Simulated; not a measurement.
# B16, PBE: a self-consistent calculation at fixed positions

Program: an electronic-structure code (development build), plane waves with its own PAW datasets. The cell is a slab in vacuum. It was generated, and needn't be a real material.

## Input

Lengths are in Å, energies in eV and positions fractional. Keys for the starting density, mixing and convergence are left out.

```yaml
crystal:
  lattice:
    - [3.789519, 0.0, 0.0]
    - [-0.228792, 5.296447, 0.0]
    - [0.0, 0.0, 12.632645]
  atoms:
    - { symbol: B, position: [0.003363, 0.561543, 0.164332] }
    - { symbol: B, position: [0.48053, 0.062919, 0.287355] }
    - { symbol: B, position: [0.989468, 0.0683, 0.275312] }
    - { symbol: B, position: [0.521223, 0.560481, 0.156854] }
    - { symbol: B, position: [0.236723, 0.716621, 0.304033] }
    - { symbol: B, position: [0.733008, 0.262635, 0.032637] }
    - { symbol: B, position: [0.219802, 0.192508, 0.120882] }
    - { symbol: B, position: [0.724922, 0.952092, 0.122964] }
    - { symbol: B, position: [0.289141, 0.827227, 0.031732] }
    - { symbol: B, position: [0.740462, 0.46465, 0.320484] }
    - { symbol: B, position: [0.258136, 0.870607, 0.181651] }
    - { symbol: B, position: [0.743163, 0.665422, 0.05588] }
    - { symbol: B, position: [0.258985, 0.377614, 0.254163] }
    - { symbol: B, position: [0.769027, 0.793024, 0.267422] }
    - { symbol: B, position: [0.239395, 0.467337, 0.03518] }
    - { symbol: B, position: [0.760647, 0.287542, 0.185834] }
kpoints:
  mp_grid: { grid: [5, 4, 1], shift: [0.5, 0.5, 0.0] }
magnetization:
  spin_polarized: false
scf:
  occupations: { method: fermi_dirac }
  lower_state_search: "off"
hamiltonian:
  pseudopotentials: { kind: paw }
  xc: pbe
basis:
  ecutwfc: 420
```

## Result

- Free energy: -2468.4747 eV per cell, -154.2797 eV per atom (its zero depends on the PAW datasets)
- Energy extrapolated to zero smearing: -2468.3819 eV per cell
- Valence electrons: 48
- k-points at the start of the run: 10
- Spin: not polarised

Electrons near each atom are the smooth valence density's integral over a sphere (radii in Å: B 1.15). The spheres may overlap, only waves up to 11 Å⁻¹ are summed, and the values aren't ionic charges.

| Atom | Electrons |
|---|---|
| B 1 | 3.68 |
| B 2 | 3.09 |
| B 3 | 3.35 |
| B 4 | 3.70 |
| B 5 | 2.97 |
| B 6 | 2.57 |
| B 7 | 3.02 |
| B 8 | 3.12 |
| B 9 | 2.65 |
| B 10 | 2.66 |
| B 11 | 3.62 |
| B 12 | 3.31 |
| B 13 | 3.34 |
| B 14 | 3.44 |
| B 15 | 2.93 |
| B 16 | 3.62 |

Long-wave Fourier components of the smooth valence density, as its integral over the cell times exp(-iG·r), in electrons:

| h k l | d, Å | Re | Im |
|---|---|---|---|
| 0 0 1 | 12.633 | 16.8 | -33.3 |
| 0 0 2 | 6.316 | -9.54 | -11.6 |
| 0 1 0 | 5.296 | -2.27 | 1.47 |
| 0 1 1 | 4.885 | -0.81 | 1.13 |
| 0 1 -1 | 4.885 | -2.60 | -0.23 |
| 0 0 3 | 4.211 | 1.87 | 1.32 |
| 0 1 2 | 4.058 | -1.47 | 1.06 |
| 0 1 -2 | 4.058 | -1.58 | -0.83 |
| 1 0 0 | 3.786 | -0.29 | 0.21 |
| 1 0 1 | 3.627 | -0.19 | -0.40 |
| 1 0 -1 | 3.627 | -0.76 | 0.03 |
| 0 1 3 | 3.296 | 0.18 | 2.22 |
| 0 1 -3 | 3.296 | -0.70 | -0.75 |
| 1 0 2 | 3.247 | -0.75 | 0.08 |

This state isn't known to be the ground state.
